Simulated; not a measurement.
# AuTb2Si4Al6Pd3Hg, PBE: a self-consistent calculation at fixed positions

Program: an electronic-structure code (development build), plane waves with its own PAW datasets. The cell is a stack of two films. It was generated, and needn't be a real material.

## Input

Lengths are in Å, energies in eV and positions fractional. Keys for the starting density, mixing and convergence are left out.

```yaml
crystal:
  lattice:
    - [3.987941, 0.039451, -0.032313]
    - [0.994096, -3.788933, 0.004976]
    - [-0.171593, -0.076043, 21.824172]
  atoms:
    - { symbol: Au, position: [0.920904, 0.679074, 0.397269] }
    - { symbol: Tb, position: [0.308681, 0.979031, 0.625058] }
    - { symbol: Tb, position: [0.642937, 0.303305, 0.159139] }
    - { symbol: Si, position: [0.942725, 0.599168, 0.707904] }
    - { symbol: Si, position: [0.973878, 0.621683, 0.072966] }
    - { symbol: Al, position: [0.617989, 0.311022, 0.421954] }
    - { symbol: Al, position: [0.256504, 0.0143, 0.346502] }
    - { symbol: Al, position: [0.619124, 0.309297, 0.7269] }
    - { symbol: Al, position: [0.277837, 0.990167, 0.046665] }
    - { symbol: Si, position: [0.6436, 0.308822, 0.540394] }
    - { symbol: Si, position: [0.263214, 0.022997, 0.231736] }
    - { symbol: Al, position: [0.938282, 0.659483, 0.510554] }
    - { symbol: Al, position: [0.95433, 0.594177, 0.266361] }
    - { symbol: Pd, position: [0.570247, 0.597447, 0.940239] }
    - { symbol: Pd, position: [0.543591, 0.08774, 0.84395] }
    - { symbol: Pd, position: [0.094248, 0.599442, 0.845162] }
    - { symbol: Hg, position: [0.067938, 0.080091, 0.931082] }
kpoints:
  mp_grid: { grid: [5, 5, 1], shift: [0.0, 0.0, 0.5] }
magnetization:
  spin_polarized: false
scf:
  occupations: { method: fermi_dirac }
  lower_state_search: "off"
hamiltonian:
  pseudopotentials: { kind: paw }
  xc: pbe
basis:
  ecutwfc: 420
```

## Result

- Free energy: -73523.5568 eV per cell, -4324.9151 eV per atom (its zero depends on the PAW datasets)
- Energy extrapolated to zero smearing: -73522.6765 eV per cell
- Valence electrons: 165
- k-points at the start of the run: 13
- Spin: not polarised

Electrons near each atom are the smooth valence density's integral over a sphere (radii in Å: Au 1.40, Tb 1.40, Si 1.40, Al 1.40, Pd 1.40, Hg 1.40). The spheres may overlap, only waves up to 11 Å⁻¹ are summed, and the values aren't ionic charges.

| Atom | Electrons |
|---|---|
| Au 1 | 18.32 |
| Tb 2 | 16.89 |
| Tb 3 | 16.97 |
| Si 4 | 3.52 |
| Si 5 | 3.40 |
| Al 6 | 2.62 |
| Al 7 | 2.28 |
| Al 8 | 2.39 |
| Al 9 | 2.24 |
| Si 10 | 3.56 |
| Si 11 | 3.55 |
| Al 12 | 2.38 |
| Al 13 | 2.14 |
| Pd 14 | 17.43 |
| Pd 15 | 17.43 |
| Pd 16 | 17.40 |
| Hg 17 | 18.95 |

Long-wave Fourier components of the smooth valence density, as its integral over the cell times exp(-iG·r), in electrons:

| h k l | d, Å | Re | Im |
|---|---|---|---|
| 0 0 1 | 21.822 | 30.5 | 25.3 |
| 0 0 2 | 10.911 | 8.61 | 37.0 |
| 0 0 3 | 7.274 | -16.8 | 28.9 |
| 0 0 4 | 5.455 | -56.0 | 28.7 |
| 0 0 5 | 4.364 | 16.1 | 1.75 |
| 1 0 0 | 3.867 | 0.71 | 1.11 |
| 1 0 -1 | 3.819 | -30.7 | 8.60 |
| 0 1 0 | 3.799 | 3.44 | 2.82 |
| 1 0 1 | 3.796 | 12.3 | -0.79 |
| 0 1 1 | 3.747 | -8.49 | 1.19 |
| 0 1 -1 | 3.738 | 0.37 | -29.2 |
| 1 0 -2 | 3.665 | 10.3 | -21.0 |
| 0 0 6 | 3.637 | 2.66 | 7.83 |
| 1 0 2 | 3.625 | 2.09 | 23.0 |

This state isn't known to be the ground state.
